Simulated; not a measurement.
# Tl, LC-ωPBE: a self-consistent calculation at fixed positions

Program: an electronic-structure code (development build), plane waves with its own PAW datasets. The system is an isolated atom, molecule or cluster in a periodic box.

## Input

Lengths are in Å, energies in eV and positions fractional. Keys for the starting density, mixing and convergence are left out.

```yaml
crystal:
  lattice:
    - [8.224214, 0.0, 0.0]
    - [0.0, 7.721212, 0.0]
    - [0.0, 0.0, 7.921417]
  atoms:
    - { symbol: Tl, position: [0.5, 0.5, 0.5], spin: 1.0 }
kpoints:
  mp_grid: { grid: [1, 1, 1], shift: [0, 0, 0] }
magnetization:
  spin_polarized: true
scf:
  occupations: { method: methfessel_paxton, width: 0.0133 }
hamiltonian:
  pseudopotentials: { kind: paw }
  xc: lc_wpbe
basis:
  ecutwfc: 420
```

## Result

- Free energy: -11431.3766 eV per cell, -11431.3766 eV per atom (its zero depends on the PAW datasets)
- Energy extrapolated to zero smearing: -11431.3766 eV per cell
- Valence electrons: 13
- k-points at the start of the run: 1
- Spin: collinear
- Total spin moment of the cell: about 1.0 μB

Electrons near each atom are the smooth valence density's integral over a sphere (radii in Å: Tl 1.40). The spheres may overlap, only waves up to 11 Å⁻¹ are summed, and the values aren't ionic charges. The spin moments are the program's own, from other spheres that don't overlap.

| Atom | Electrons | Spin moment, μB |
|---|---|---|
| Tl 1 | 11.16 | 0.96 |

Long-wave Fourier components of the smooth valence density, as its integral over the cell times exp(-iG·r), in electrons:

| h k l | d, Å | Re | Im |
|---|---|---|---|
| 1 0 0 | 8.224 | -11.6 | 0.00 |
| 0 0 1 | 7.921 | -11.7 | 0.00 |
| 0 1 0 | 7.721 | -11.7 | 0.00 |
| 1 0 1 | 5.705 | 10.3 | 0.00 |
| 1 0 -1 | 5.705 | 10.8 | 0.00 |
| 1 1 0 | 5.629 | 10.5 | 0.00 |
| 1 -1 0 | 5.629 | 10.5 | 0.00 |
| 0 1 1 | 5.529 | 10.6 | 0.00 |
| 0 1 -1 | 5.529 | 10.6 | 0.00 |
| 1 1 1 | 4.589 | -9.45 | 0.00 |
| 1 1 -1 | 4.589 | -9.81 | 0.00 |
| 1 -1 1 | 4.589 | -9.45 | 0.00 |
| 1 -1 -1 | 4.589 | -9.82 | 0.00 |
| 2 0 0 | 4.112 | 8.69 | 0.00 |

This state isn't known to be the ground state.
